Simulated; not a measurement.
# Nd2Sb2Ru2, BLYP: a self-consistent calculation at fixed positions

Program: an electronic-structure code (development build), plane waves with its own PAW datasets. The cell is a known structure type with other elements put in, at an estimated volume. It was generated, and needn't be a real material.

## Input

Lengths are in Å, energies in eV and positions fractional. Keys for the starting density, mixing and convergence are left out.

```yaml
crystal:
  lattice:
    - [4.493025, 0.0, 0.0]
    - [0.0, 4.493025, 0.0]
    - [0.0, 0.0, 7.287115]
  atoms:
    - { symbol: Nd, position: [0.25, 0.25, 0.679] }
    - { symbol: Nd, position: [0.75, 0.75, 0.321] }
    - { symbol: Sb, position: [0.25, 0.25, 0.175] }
    - { symbol: Sb, position: [0.75, 0.75, 0.825] }
    - { symbol: Ru, position: [0.75, 0.25, 0.0] }
    - { symbol: Ru, position: [0.25, 0.75, 0.0] }
kpoints:
  mp_grid: { grid: [4, 4, 3], shift: [0.5, 0.5, 0.0] }
magnetization:
  spin_polarized: false
scf:
  occupations: { method: cold, width: 0.2725 }
  lower_state_search: "off"
hamiltonian:
  pseudopotentials: { kind: paw }
  xc: blyp
basis:
  ecutwfc: 420
```

## Result

- Free energy: -39488.3798 eV per cell, -6581.3966 eV per atom (its zero depends on the PAW datasets)
- Energy extrapolated to zero smearing: -39488.2159 eV per cell
- Valence electrons: 90
- k-points at the start of the run: 6
- Spin: not polarised

Electrons near each atom are the smooth valence density's integral over a sphere (radii in Å: Nd 1.40, Sb 1.40, Ru 1.40). The spheres may overlap, only waves up to 11 Å⁻¹ are summed, and the values aren't ionic charges.

| Atom | Electrons |
|---|---|
| Nd 1 | 11.53 |
| Nd 2 | 11.53 |
| Sb 3 | 13.48 |
| Sb 4 | 13.48 |
| Ru 5 | 15.35 |
| Ru 6 | 15.35 |

Long-wave Fourier components of the smooth valence density, as its integral over the cell times exp(-iG·r), in electrons:

| h k l | d, Å | Re | Im |
|---|---|---|---|
| 0 0 1 | 7.287 | 31.2 | 0.00 |
| 0 1 1 | 3.825 | -3.61 | 0.00 |
| 0 1 -1 | 3.825 | 3.61 | 0.00 |
| 1 0 1 | 3.825 | -3.61 | 0.00 |
| 1 0 -1 | 3.825 | 3.61 | 0.00 |
| 1 1 0 | 3.177 | -12.2 | 0.00 |
| 1 -1 0 | 3.177 | 12.2 | 0.00 |
| 1 1 1 | 2.912 | 16.5 | 0.00 |
| 1 1 -1 | 2.912 | 16.5 | 0.00 |
| 1 -1 1 | 2.912 | -16.5 | 0.00 |
| 1 -1 -1 | 2.912 | -16.5 | 0.00 |
| 0 1 2 | 2.830 | -23.0 | 0.00 |
| 0 1 -2 | 2.830 | 23.0 | 0.00 |
| 1 0 2 | 2.830 | -23.0 | 0.00 |

This state isn't known to be the ground state.
